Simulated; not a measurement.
# Pb4Cl8, PBE: a self-consistent calculation at fixed positions

Program: an electronic-structure code (development build), plane waves with its own PAW datasets. The cell is a slab in vacuum. It was generated, and needn't be a real material.

## Input

Lengths are in Å, energies in eV and positions fractional. Keys for the starting density, mixing and convergence are left out.

```yaml
crystal:
  lattice:
    - [9.219185, 0.0, 0.0]
    - [0.122492, 7.721736, 0.0]
    - [0.0, 0.0, 16.289859]
  atoms:
    - { symbol: Pb, position: [0.122204, 0.235149, 0.081066] }
    - { symbol: Pb, position: [0.896851, 0.762741, 0.220551] }
    - { symbol: Pb, position: [0.629661, 0.211593, 0.189522] }
    - { symbol: Pb, position: [0.39949, 0.743514, 0.06858] }
    - { symbol: Cl, position: [0.0273, 0.849665, 0.078402] }
    - { symbol: Cl, position: [0.935221, 0.098899, 0.223231] }
    - { symbol: Cl, position: [0.600001, 0.676898, 0.221156] }
    - { symbol: Cl, position: [0.434279, 0.341573, 0.07463] }
    - { symbol: Cl, position: [0.842589, 0.472454, 0.062705] }
    - { symbol: Cl, position: [0.161274, 0.549577, 0.196688] }
    - { symbol: Cl, position: [0.329805, 0.010338, 0.224113] }
    - { symbol: Cl, position: [0.662664, 0.005914, 0.075985] }
kpoints:
  mp_grid: { grid: [2, 3, 1], shift: [0.0, 0.5, 0.0] }
magnetization:
  spin_polarized: false
scf:
  occupations: { method: fermi_dirac }
  lower_state_search: "off"
hamiltonian:
  pseudopotentials: { kind: paw }
  xc: pbe
basis:
  ecutwfc: 420
```

## Result

- Free energy: -56271.7606 eV per cell, -4689.3134 eV per atom (its zero depends on the PAW datasets)
- Energy extrapolated to zero smearing: -56271.7606 eV per cell
- Valence electrons: 112
- k-points at the start of the run: 4
- Spin: not polarised

Electrons near each atom are the smooth valence density's integral over a sphere (radii in Å: Pb 1.40, Cl 1.28). The spheres may overlap, only waves up to 11 Å⁻¹ are summed, and the values aren't ionic charges.

| Atom | Electrons |
|---|---|
| Pb 1 | 11.66 |
| Pb 2 | 11.80 |
| Pb 3 | 11.82 |
| Pb 4 | 11.62 |
| Cl 5 | 6.17 |
| Cl 6 | 6.20 |
| Cl 7 | 6.13 |
| Cl 8 | 6.17 |
| Cl 9 | 6.11 |
| Cl 10 | 6.13 |
| Cl 11 | 6.09 |
| Cl 12 | 6.22 |

Long-wave Fourier components of the smooth valence density, as its integral over the cell times exp(-iG·r), in electrons:

| h k l | d, Å | Re | Im |
|---|---|---|---|
| 0 0 1 | 16.290 | 62.0 | -77.2 |
| 1 0 0 | 9.218 | 2.05 | 3.17 |
| 0 0 2 | 8.145 | -13.8 | -64.1 |
| 1 0 1 | 8.023 | 5.47 | -7.01 |
| 1 0 -1 | 8.023 | -7.81 | -1.15 |
| 0 1 0 | 7.722 | 7.43 | 2.33 |
| 0 1 1 | 6.978 | 4.11 | -9.56 |
| 0 1 -1 | 6.978 | -1.87 | 5.25 |
| 1 0 2 | 6.104 | -5.72 | -12.2 |
| 1 0 -2 | 6.104 | -2.71 | -13.4 |
| 1 1 0 | 5.966 | 0.08 | 4.77 |
| 1 -1 0 | 5.874 | 1.38 | 0.78 |
| 0 1 2 | 5.604 | -9.99 | -7.73 |
| 0 1 -2 | 5.604 | -2.90 | -2.33 |

This state isn't known to be the ground state.
